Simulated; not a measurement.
# Br4Mn2, a composed functional: a self-consistent calculation at fixed positions

Program: an electronic-structure code (development build), plane waves with its own PAW datasets. The cell is a crystal's, with a point defect. It was generated, and needn't be a real material.

## Input

Lengths are in Å, energies in eV and positions fractional. Keys for the starting density, mixing and convergence are left out.

```yaml
crystal:
  lattice:
    - [5.806189, 3.309783, -0.062754]
    - [-1.935067, 3.309212, -0.001319]
    - [-0.049775, -0.031205, 6.410436]
  atoms:
    - { symbol: Br, position: [0.98633, 0.023309, 0.007188], spin: 0.0 }
    - { symbol: Mn, position: [0.523852, 0.496311, 0.970884], spin: 4.5 }
    - { symbol: Br, position: [0.155468, 0.517535, 0.269546], spin: 0.0 }
    - { symbol: Mn, position: [0.626713, 0.052563, 0.264967], spin: -4.5 }
    - { symbol: Br, position: [0.37399, 0.95474, 0.787921], spin: 0.0 }
    - { symbol: Br, position: [0.837321, 0.47216, 0.698921], spin: 0.0 }
kpoints:
  mp_grid: { grid: [2, 3, 2], shift: [0, 0, 0] }
magnetization:
  spin_polarized: true
scf:
  occupations: { method: fermi_dirac }
hamiltonian:
  pseudopotentials: { kind: paw }
  xc:
    exchange: pbe
    correlation: pbe
    exx: { coeff: 0.202, omega: 0.267 }
basis:
  ecutwfc: 420
```

## Result

The hybrid ran on the mesh above. Its free energy and density were then corrected to a 3×5×3 mesh, by adding the change that a PBE run showed between the two meshes.

- Free energy: -18934.3060 eV per cell, -3155.7177 eV per atom (its zero depends on the PAW datasets)
- Valence electrons: 58
- k-points at the start of the run: 8
- Spin: collinear
- Total spin moment of the cell: about 1.8 μB

Electrons near each atom are the smooth valence density's integral over a sphere (radii in Å: Br 1.40, Mn 1.40). The spheres may overlap, only waves up to 11 Å⁻¹ are summed, and the values aren't ionic charges. The spin moments are the program's own, from other spheres that don't overlap.

| Atom | Electrons | Spin moment, μB |
|---|---|---|
| Br 1 | 5.97 | 0.64 |
| Mn 2 | 14.02 | 4.23 |
| Br 3 | 5.97 | 0.46 |
| Mn 4 | 13.62 | -4.47 |
| Br 5 | 6.22 | 0.06 |
| Br 6 | 6.01 | 0.30 |

Long-wave Fourier components of the smooth valence density, as its integral over the cell times exp(-iG·r), in electrons:

| h k l | d, Å | Re | Im |
|---|---|---|---|
| 1 0 0 | 6.682 | -14.9 | 8.20 |
| 0 0 1 | 6.410 | 16.6 | -5.83 |
| 1 0 -1 | 4.669 | -12.5 | -2.78 |
| 1 0 1 | 4.583 | -4.64 | 2.53 |
| 0 1 0 | 3.833 | -0.89 | -3.69 |
| 2 0 0 | 3.341 | 10.6 | -10.3 |
| 1 -1 0 | 3.341 | -3.13 | 2.10 |
| 1 1 0 | 3.309 | 5.09 | 5.02 |
| 0 1 -1 | 3.291 | -2.57 | 8.82 |
| 0 1 1 | 3.289 | -9.56 | -8.90 |
| 0 0 2 | 3.205 | -5.91 | 5.57 |
| 2 0 -1 | 2.986 | 30.2 | -3.01 |
| 1 -1 -1 | 2.973 | 3.30 | -9.78 |
| 1 1 -1 | 2.952 | -3.38 | -7.31 |

This state isn't known to be the ground state.
